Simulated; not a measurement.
# AuAl2PtCoF6, a composed functional: a self-consistent calculation at fixed positions

Program: an electronic-structure code (development build), plane waves with its own PAW datasets. The cell is a stack of two films. It was generated, and needn't be a real material.

## Input

Lengths are in Å, energies in eV and positions fractional. Keys for the starting density, mixing and convergence are left out.

```yaml
crystal:
  lattice:
    - [4.604481, 0.013456, -0.165326]
    - [-2.289867, 4.315299, -0.000324]
    - [-0.3066, -0.167376, 8.516127]
  atoms:
    - { symbol: Au, position: [0.74245, 0.601487, 0.283718] }
    - { symbol: Al, position: [0.700089, 0.526791, 0.034142] }
    - { symbol: Al, position: [0.401971, 0.861324, 0.197277] }
    - { symbol: Pt, position: [0.121168, 0.44435, 0.767976] }
    - { symbol: Co, position: [0.499505, 0.044124, 0.444304] }
    - { symbol: F, position: [0.909174, 0.214561, 0.91025] }
    - { symbol: F, position: [0.345821, 0.255601, 0.703053] }
    - { symbol: F, position: [0.918072, 0.292357, 0.5711] }
    - { symbol: F, position: [0.40857, 0.7708, 0.602006] }
    - { symbol: F, position: [0.98417, 0.664302, 0.80322] }
    - { symbol: F, position: [0.090258, 0.861842, 0.378676] }
kpoints:
  mp_grid: { grid: [5, 4, 2], shift: [0.0, 0.5, 0.5] }
magnetization:
  spin_polarized: false
scf:
  occupations: { method: fermi_dirac }
  lower_state_search: "off"
hamiltonian:
  pseudopotentials: { kind: paw }
  xc: { exchange: rpbe, correlation: none }
basis:
  ecutwfc: 420
```

## Result

- Free energy: -36378.9117 eV per cell, -3307.1738 eV per atom (its zero depends on the PAW datasets)
- Energy extrapolated to zero smearing: -36378.8161 eV per cell
- Valence electrons: 102
- k-points at the start of the run: 20
- Spin: not polarised

Electrons near each atom are the smooth valence density's integral over a sphere (radii in Å: Au 1.40, Al 1.40, Pt 1.40, Co 1.39, F 0.96). The spheres may overlap, only waves up to 11 Å⁻¹ are summed, and the values aren't ionic charges.

| Atom | Electrons |
|---|---|
| Au 1 | 18.93 |
| Al 2 | 2.25 |
| Al 3 | 2.17 |
| Pt 4 | 20.00 |
| Co 5 | 17.52 |
| F 6 | 6.93 |
| F 7 | 6.86 |
| F 8 | 6.83 |
| F 9 | 6.75 |
| F 10 | 7.31 |
| F 11 | 7.16 |

Long-wave Fourier components of the smooth valence density, as its integral over the cell times exp(-iG·r), in electrons:

| h k l | d, Å | Re | Im |
|---|---|---|---|
| 0 0 1 | 8.495 | -24.5 | 9.75 |
| 0 1 0 | 4.319 | -10.1 | -0.74 |
| 0 0 2 | 4.247 | -17.1 | 18.1 |
| 1 0 0 | 4.063 | 6.01 | 0.78 |
| 1 -1 0 | 4.051 | -17.7 | -3.80 |
| 0 1 -1 | 3.912 | -32.4 | 8.78 |
| 0 1 1 | 3.792 | 3.68 | -13.5 |
| 1 0 -1 | 3.788 | -6.28 | -12.8 |
| 1 -1 -1 | 3.722 | 38.5 | 18.8 |
| 1 -1 1 | 3.594 | -13.3 | -4.75 |
| 1 0 1 | 3.555 | 38.2 | 18.9 |
| 0 1 -2 | 3.089 | 33.3 | -13.8 |
| 1 0 -2 | 3.063 | -7.79 | -5.82 |
| 1 -1 -2 | 3.000 | -29.4 | 12.2 |

This state isn't known to be the ground state.
